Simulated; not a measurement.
# EuPtGe3, PBE: a self-consistent calculation at fixed positions

Program: an electronic-structure code (development build), plane waves with its own PAW datasets. The cell is disordered. It was generated, and needn't be a real material.

## Input

Lengths are in Å, energies in eV and positions fractional. Keys for the starting density, mixing and convergence are left out.

```yaml
crystal:
  lattice:
    - [5.493489, -0.104381, 0.77571]
    - [0.833317, 4.738837, -0.134485]
    - [-0.001277, -0.150271, 3.887945]
  atoms:
    - { symbol: Eu, position: [0.864655, 0.381626, 0.516386] }
    - { symbol: Pt, position: [0.307961, 0.566308, 0.716719] }
    - { symbol: Ge, position: [0.518303, 0.735066, 0.188709] }
    - { symbol: Ge, position: [0.921873, 0.873016, 0.042073] }
    - { symbol: Ge, position: [0.484434, 0.058026, 0.756417] }
kpoints:
  mp_grid: { grid: [4, 4, 5], shift: [0.0, 0.5, 0.5] }
magnetization:
  spin_polarized: false
scf:
  occupations: { method: cold, width: 0.2669 }
  lower_state_search: "off"
hamiltonian:
  pseudopotentials: { kind: paw }
  xc: pbe
basis:
  ecutwfc: 420
```

## Result

- Free energy: -34168.9236 eV per cell, -6833.7847 eV per atom (its zero depends on the PAW datasets)
- Energy extrapolated to zero smearing: -34168.7926 eV per cell
- Valence electrons: 77
- k-points at the start of the run: 40
- Spin: not polarised

Electrons near each atom are the smooth valence density's integral over a sphere (radii in Å: Eu 1.40, Pt 1.40, Ge 1.40). The spheres may overlap, only waves up to 11 Å⁻¹ are summed, and the values aren't ionic charges.

| Atom | Electrons |
|---|---|
| Eu 1 | 14.86 |
| Pt 2 | 17.23 |
| Ge 3 | 13.41 |
| Ge 4 | 13.04 |
| Ge 5 | 13.08 |

Long-wave Fourier components of the smooth valence density, as its integral over the cell times exp(-iG·r), in electrons:

| h k l | d, Å | Re | Im |
|---|---|---|---|
| 1 0 0 | 5.423 | -9.84 | 2.12 |
| 0 1 0 | 4.741 | -4.81 | 13.0 |
| 1 1 0 | 3.892 | 1.85 | 0.23 |
| 0 0 1 | 3.837 | 0.83 | 11.9 |
| 1 0 1 | 3.384 | 12.0 | -7.11 |
| 1 -1 0 | 3.316 | -8.26 | 13.0 |
| 0 1 -1 | 3.121 | 5.39 | 18.7 |
| 1 0 -1 | 2.930 | -13.3 | 5.65 |
| 0 1 1 | 2.861 | 25.4 | 13.0 |
| 1 1 1 | 2.783 | -14.5 | 10.1 |
| 1 -1 1 | 2.727 | 19.7 | -14.2 |
| 2 0 0 | 2.712 | 14.4 | 22.4 |
| 1 1 -1 | 2.684 | 14.7 | 14.6 |
| 2 1 0 | 2.535 | 17.9 | 2.27 |

This state isn't known to be the ground state.
